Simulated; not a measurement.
# BiAgSr2Br6, PBE: a self-consistent calculation at fixed positions

Program: an electronic-structure code (development build), plane waves with its own PAW datasets. The cell is a known structure type with other elements put in, then strained and with its atoms displaced. It was generated, and needn't be a real material.

## Input

Lengths are in Å, energies in eV and positions fractional. Keys for the starting density, mixing and convergence are left out.

```yaml
crystal:
  lattice:
    - [-0.012959, 5.466547, 5.461642]
    - [5.449286, -0.009903, 5.458586]
    - [5.426152, 5.440357, 0.013231]
  atoms:
    - { symbol: Bi, position: [0.991464, 0.008566, 0.011136] }
    - { symbol: Ag, position: [0.507049, 0.514485, 0.489831] }
    - { symbol: Sr, position: [0.25091, 0.247286, 0.248205] }
    - { symbol: Sr, position: [0.765897, 0.726851, 0.747255] }
    - { symbol: Br, position: [0.242807, 0.756388, 0.259233] }
    - { symbol: Br, position: [0.232518, 0.750118, 0.739909] }
    - { symbol: Br, position: [0.738685, 0.248171, 0.745832] }
    - { symbol: Br, position: [0.746992, 0.245388, 0.236558] }
    - { symbol: Br, position: [0.231448, 0.249186, 0.758954] }
    - { symbol: Br, position: [0.752577, 0.753806, 0.257897] }
kpoints:
  mp_grid: { grid: [3, 3, 3], shift: [0.0, 0.0, 0.5] }
magnetization:
  spin_polarized: false
scf:
  occupations: { method: fermi_dirac }
  lower_state_search: "off"
hamiltonian:
  pseudopotentials: { kind: paw }
  xc: pbe
basis:
  ecutwfc: 420
```

## Result

- Free energy: -43781.8675 eV per cell, -4378.1867 eV per atom (its zero depends on the PAW datasets)
- Energy extrapolated to zero smearing: -43781.7862 eV per cell
- Valence electrons: 96
- k-points at the start of the run: 14
- Spin: not polarised

Electrons near each atom are the smooth valence density's integral over a sphere (radii in Å: Bi 1.40, Ag 1.40, Sr 1.40, Br 1.40). The spheres may overlap, only waves up to 11 Å⁻¹ are summed, and the values aren't ionic charges.

| Atom | Electrons |
|---|---|
| Bi 1 | 12.96 |
| Ag 2 | 18.08 |
| Sr 3 | 7.84 |
| Sr 4 | 7.84 |
| Br 5 | 6.12 |
| Br 6 | 6.11 |
| Br 7 | 6.11 |
| Br 8 | 6.18 |
| Br 9 | 6.13 |
| Br 10 | 6.15 |

Long-wave Fourier components of the smooth valence density, as its integral over the cell times exp(-iG·r), in electrons:

| h k l | d, Å | Re | Im |
|---|---|---|---|
| 1 0 0 | 6.312 | -2.70 | 1.42 |
| 0 1 0 | 6.307 | -4.89 | 0.83 |
| 1 1 1 | 6.292 | -4.54 | 0.35 |
| 0 0 1 | 6.271 | -4.96 | -1.90 |
| 1 0 1 | 5.458 | 24.8 | 1.72 |
| 1 1 0 | 5.454 | 24.7 | -1.75 |
| 0 1 1 | 5.444 | 24.9 | -5.24 |
| 1 -1 0 | 3.867 | 27.5 | -0.38 |
| 2 1 1 | 3.864 | 27.6 | -1.22 |
| 1 2 1 | 3.857 | 27.4 | -3.20 |
| 0 1 -1 | 3.852 | 27.5 | -2.19 |
| 1 0 -1 | 3.849 | 27.6 | -1.36 |
| 1 1 2 | 3.842 | 27.8 | -3.28 |
| 2 0 1 | 3.299 | -3.93 | 0.92 |

This state isn't known to be the ground state.
